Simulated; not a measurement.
# ZrC6Cs2, a composed functional: a self-consistent calculation at fixed positions

Program: an electronic-structure code (development build), plane waves with its own PAW datasets. The cell is a known structure type with other elements put in, at an estimated volume. It was generated, and needn't be a real material.

## Input

Lengths are in Å, energies in eV and positions fractional. Keys for the starting density, mixing and convergence are left out.

```yaml
crystal:
  lattice:
    - [3.077691, 5.330715, 0.0]
    - [-3.077691, 5.330715, 0.0]
    - [0.0, 0.0, 4.810993]
  atoms:
    - { symbol: Zr, position: [0.0, 0.0, 0.0] }
    - { symbol: C, position: [0.16, 0.68, 0.198] }
    - { symbol: C, position: [0.16, 0.16, 0.198] }
    - { symbol: C, position: [0.68, 0.16, 0.198] }
    - { symbol: C, position: [0.84, 0.32, 0.802] }
    - { symbol: C, position: [0.32, 0.84, 0.802] }
    - { symbol: C, position: [0.84, 0.84, 0.802] }
    - { symbol: Cs, position: [0.3333, 0.3334, 0.692] }
    - { symbol: Cs, position: [0.6667, 0.6666, 0.308] }
kpoints:
  mp_grid: { grid: [2, 2, 3], shift: [0, 0, 0] }
magnetization:
  spin_polarized: false
scf:
  occupations: { method: cold, width: 0.0553 }
hamiltonian:
  pseudopotentials: { kind: paw }
  xc:
    exchange: pbe
    correlation: pbe
    exx: { coeff: 0.417, omega: 0.318 }
basis:
  ecutwfc: 420
```

## Result

The hybrid ran on the mesh above. Its free energy and density were then corrected to a 4×4×4 mesh, by adding the change that a PBE run showed between the two meshes.

- Free energy: -17016.6137 eV per cell, -1890.7349 eV per atom (its zero depends on the PAW datasets)
- Valence electrons: 54
- k-points at the start of the run: 6
- Spin: not polarised

Electrons near each atom are the smooth valence density's integral over a sphere (radii in Å: Zr 1.40, C 1.06, Cs 1.40). The spheres may overlap, only waves up to 11 Å⁻¹ are summed, and the values aren't ionic charges.

| Atom | Electrons |
|---|---|
| Zr 1 | 12.06 |
| C 2 | 3.31 |
| C 3 | 3.31 |
| C 4 | 3.31 |
| C 5 | 3.31 |
| C 6 | 3.31 |
| C 7 | 3.31 |
| Cs 8 | 6.77 |
| Cs 9 | 6.77 |

Long-wave Fourier components of the smooth valence density, as its integral over the cell times exp(-iG·r), in electrons:

| h k l | d, Å | Re | Im |
|---|---|---|---|
| 0 1 0 | 5.331 | 7.48 | 0.00 |
| 1 0 0 | 5.331 | 7.49 | 0.00 |
| 1 1 0 | 5.331 | 7.49 | 0.00 |
| 0 0 1 | 4.811 | 11.0 | 0.00 |
| 0 1 1 | 3.571 | 12.4 | 0.00 |
| 0 1 -1 | 3.571 | 7.18 | 0.00 |
| 1 0 1 | 3.571 | 12.4 | 0.00 |
| 1 0 -1 | 3.571 | 7.18 | 0.00 |
| 1 1 1 | 3.571 | 7.18 | 0.00 |
| 1 1 -1 | 3.571 | 12.4 | 0.00 |
| 1 2 0 | 3.078 | 8.04 | 0.00 |
| 1 -1 0 | 3.078 | 8.04 | 0.00 |
| 2 1 0 | 3.078 | 8.04 | 0.00 |
| 0 2 0 | 2.665 | -2.65 | 0.00 |

This state isn't known to be the ground state.
